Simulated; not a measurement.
# Ho4Sb4, PBE: a self-consistent calculation at fixed positions

Program: an electronic-structure code (development build), plane waves with its own PAW datasets. The cell is a known structure type with other elements put in, then strained and with its atoms displaced. It was generated, and needn't be a real material.

## Input

Lengths are in Å, energies in eV and positions fractional. Keys for the starting density, mixing and convergence are left out.

```yaml
crystal:
  lattice:
    - [2.114675, 3.553214, 0.025337]
    - [-2.256252, 3.634954, 0.020735]
    - [0.015568, 0.089973, 14.711924]
  atoms:
    - { symbol: Ho, position: [0.34518, 0.344008, 0.11981] }
    - { symbol: Ho, position: [0.643117, 0.64938, 0.613209] }
    - { symbol: Ho, position: [0.331975, 0.330504, 0.37005] }
    - { symbol: Ho, position: [0.656224, 0.67057, 0.875721] }
    - { symbol: Sb, position: [0.960923, 0.053209, 0.987156] }
    - { symbol: Sb, position: [0.020588, 0.034114, 0.493668] }
    - { symbol: Sb, position: [0.693372, 0.641547, 0.24414] }
    - { symbol: Sb, position: [0.400932, 0.28659, 0.748618] }
kpoints:
  mp_grid: { grid: [5, 5, 2], shift: [0.5, 0.5, 0.0] }
magnetization:
  spin_polarized: false
scf:
  occupations: { method: fermi_dirac }
  lower_state_search: "off"
hamiltonian:
  pseudopotentials: { kind: paw }
  xc: pbe
basis:
  ecutwfc: 420
```

## Result

- Free energy: -71212.6554 eV per cell, -8901.5819 eV per atom (its zero depends on the PAW datasets)
- Energy extrapolated to zero smearing: -71211.2929 eV per cell
- Valence electrons: 144
- k-points at the start of the run: 26
- Spin: not polarised

Electrons near each atom are the smooth valence density's integral over a sphere (radii in Å: Ho 1.40, Sb 1.40). The spheres may overlap, only waves up to 11 Å⁻¹ are summed, and the values aren't ionic charges.

| Atom | Electrons |
|---|---|
| Ho 1 | 18.95 |
| Ho 2 | 18.95 |
| Ho 3 | 18.98 |
| Ho 4 | 19.00 |
| Sb 5 | 13.33 |
| Sb 6 | 13.34 |
| Sb 7 | 13.30 |
| Sb 8 | 13.24 |

Long-wave Fourier components of the smooth valence density, as its integral over the cell times exp(-iG·r), in electrons:

| h k l | d, Å | Re | Im |
|---|---|---|---|
| 0 0 1 | 14.711 | 0.33 | -0.54 |
| 0 0 2 | 7.356 | 2.88 | 2.26 |
| 0 0 3 | 4.904 | -1.79 | 4.04 |
| 0 1 0 | 3.798 | -21.5 | -8.18 |
| 0 1 1 | 3.681 | -17.7 | 4.07 |
| 0 0 4 | 3.678 | -19.4 | -1.22 |
| 0 1 -1 | 3.673 | 17.5 | -5.50 |
| 1 0 0 | 3.671 | -25.8 | 3.63 |
| 1 1 0 | 3.592 | -13.8 | -4.84 |
| 1 0 1 | 3.568 | -19.6 | -1.10 |
| 1 0 -1 | 3.554 | 19.0 | 9.24 |
| 1 1 1 | 3.500 | 19.1 | 8.78 |
| 1 1 -1 | 3.479 | -19.6 | 1.26 |
| 0 1 2 | 3.381 | 26.2 | 3.85 |

This state isn't known to be the ground state.
